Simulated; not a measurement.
# O6TiReSr2, PBE: a self-consistent calculation at fixed positions

Program: an electronic-structure code (development build), plane waves with its own PAW datasets. The cell is a known structure type with other elements put in, at an estimated volume. It was generated, and needn't be a real material.

## Input

Lengths are in Å, energies in eV and positions fractional. Keys for the starting density, mixing and convergence are left out.

```yaml
crystal:
  lattice:
    - [0.0, 5.566524, 0.0]
    - [5.566524, 0.0, 0.0]
    - [2.783262, 2.783262, -3.978247]
  atoms:
    - { symbol: O, position: [0.2282, 0.2897, 0.0] }
    - { symbol: O, position: [0.2897, 0.7718, 0.0] }
    - { symbol: O, position: [0.7718, 0.7103, 0.0] }
    - { symbol: O, position: [0.7103, 0.2282, 0.0] }
    - { symbol: Ti, position: [0.0, 0.0, 0.0] }
    - { symbol: Re, position: [0.5, 0.5, 0.0] }
    - { symbol: Sr, position: [0.75, 0.25, 0.5] }
    - { symbol: Sr, position: [0.25, 0.75, 0.5] }
    - { symbol: O, position: [0.2575, 0.2575, 0.485] }
    - { symbol: O, position: [0.7425, 0.7425, 0.515] }
kpoints:
  mp_grid: { grid: [4, 4, 5], shift: [0.5, 0.5, 0.5] }
magnetization:
  spin_polarized: true
  magnetic_field: -41.69
scf:
  occupations: { method: fermi_dirac }
hamiltonian:
  pseudopotentials: { kind: paw }
  xc: pbe
basis:
  ecutwfc: 420
```

## Result

- Free energy: -23871.5556 eV per cell, -2387.1556 eV per atom (its zero depends on the PAW datasets)
- Energy extrapolated to zero smearing: -23871.4849 eV per cell
- Valence electrons: 83
- k-points at the start of the run: 40
- Spin: collinear
- Total spin moment of the cell: about -0.7 μB

Electrons near each atom are the smooth valence density's integral over a sphere (radii in Å: O 0.95, Ti 1.40, Re 1.40, Sr 1.40). The spheres may overlap, only waves up to 11 Å⁻¹ are summed, and the values aren't ionic charges. The spin moments are the program's own, from other spheres that don't overlap.

| Atom | Electrons | Spin moment, μB |
|---|---|---|
| O 1 | 5.77 | -0.02 |
| O 2 | 5.77 | -0.02 |
| O 3 | 5.77 | -0.02 |
| O 4 | 5.77 | -0.02 |
| Ti 5 | 11.45 | -0.03 |
| Re 6 | 14.88 | -0.28 |
| Sr 7 | 8.07 | 0.00 |
| Sr 8 | 8.07 | 0.00 |
| O 9 | 5.76 | -0.01 |
| O 10 | 5.76 | -0.01 |

Long-wave Fourier components of the smooth valence density, as its integral over the cell times exp(-iG·r), in electrons:

| h k l | d, Å | Re | Im |
|---|---|---|---|
| 0 1 0 | 4.561 | -3.50 | 0.00 |
| 1 0 0 | 4.561 | -3.50 | 0.00 |
| 0 1 1 | 4.561 | -3.50 | 0.00 |
| 1 0 1 | 4.561 | -3.50 | 0.00 |
| 0 0 1 | 3.978 | 17.0 | 0.00 |
| 1 1 1 | 3.936 | 16.2 | 0.00 |
| 1 -1 0 | 3.936 | 16.2 | 0.00 |
| 1 1 0 | 2.798 | 13.7 | 0.00 |
| 1 1 2 | 2.798 | 13.7 | 0.00 |
| 1 -1 1 | 2.798 | 13.7 | 0.00 |
| 1 -1 -1 | 2.798 | 13.7 | 0.00 |
| 0 2 1 | 2.783 | 15.5 | 0.00 |
| 2 0 1 | 2.783 | 15.5 | 0.00 |
| 0 1 2 | 2.394 | -0.02 | 0.00 |

This state isn't known to be the ground state.
